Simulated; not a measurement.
# Tb, r2SCAN: a self-consistent calculation at fixed positions

Program: an electronic-structure code (development build), plane waves with its own PAW datasets. The cell is a known structure type with other elements put in, then strained and with its atoms displaced. It was generated, and needn't be a real material.

## Input

Lengths are in Å, energies in eV and positions fractional. Keys for the starting density, mixing and convergence are left out.

```yaml
crystal:
  lattice:
    - [-2.212745, 2.253775, 2.213443]
    - [2.22798, -2.274532, 2.249435]
    - [2.225411, 2.287197, -2.2342]
  atoms:
    - { symbol: Tb, position: [0.081533, 0.173447, 0.113512] }
kpoints:
  mp_grid: { grid: [6, 6, 6], shift: [0.5, 0.5, 0.0] }
magnetization:
  spin_polarized: false
scf:
  occupations: { method: fermi_dirac, width: 0.0105 }
  lower_state_search: standard
hamiltonian:
  pseudopotentials: { kind: paw }
  xc: r2scan
basis:
  ecutwfc: 500
```

## Result

- Free energy: -9950.9393 eV per cell, -9950.9393 eV per atom (its zero depends on the PAW datasets)
- Energy extrapolated to zero smearing: -9950.9368 eV per cell
- Valence electrons: 19
- k-points at the start of the run: 108
- Spin: not polarised

Electrons near each atom are the smooth valence density's integral over a sphere (radii in Å: Tb 1.40). The spheres may overlap, only waves up to 11 Å⁻¹ are summed, and the values aren't ionic charges.

| Atom | Electrons |
|---|---|
| Tb 1 | 16.65 |

Long-wave Fourier components of the smooth valence density, as its integral over the cell times exp(-iG·r), in electrons:

| h k l | d, Å | Re | Im |
|---|---|---|---|
| 0 1 -1 | 3.198 | 11.2 | -4.44 |
| 0 0 1 | 3.188 | 9.11 | -7.88 |
| 1 -1 0 | 3.170 | 10.1 | 6.55 |
| 1 0 0 | 3.168 | 10.5 | -5.88 |
| 0 1 0 | 3.163 | 5.55 | -10.6 |
| 1 0 -1 | 3.142 | 11.7 | 2.38 |
| 1 -1 1 | 2.270 | 9.10 | -1.24 |
| 1 1 -1 | 2.231 | 5.68 | -7.00 |
| 1 -1 -1 | 2.227 | 2.49 | 8.64 |
| 0 1 -2 | 1.849 | 6.57 | 2.30 |
| 1 -2 1 | 1.847 | 4.02 | 5.67 |
| 1 0 1 | 1.842 | 2.34 | -6.51 |
| 0 2 -1 | 1.835 | 0.72 | -6.83 |
| 2 -1 0 | 1.831 | 6.84 | 0.45 |

This state isn't known to be the ground state.
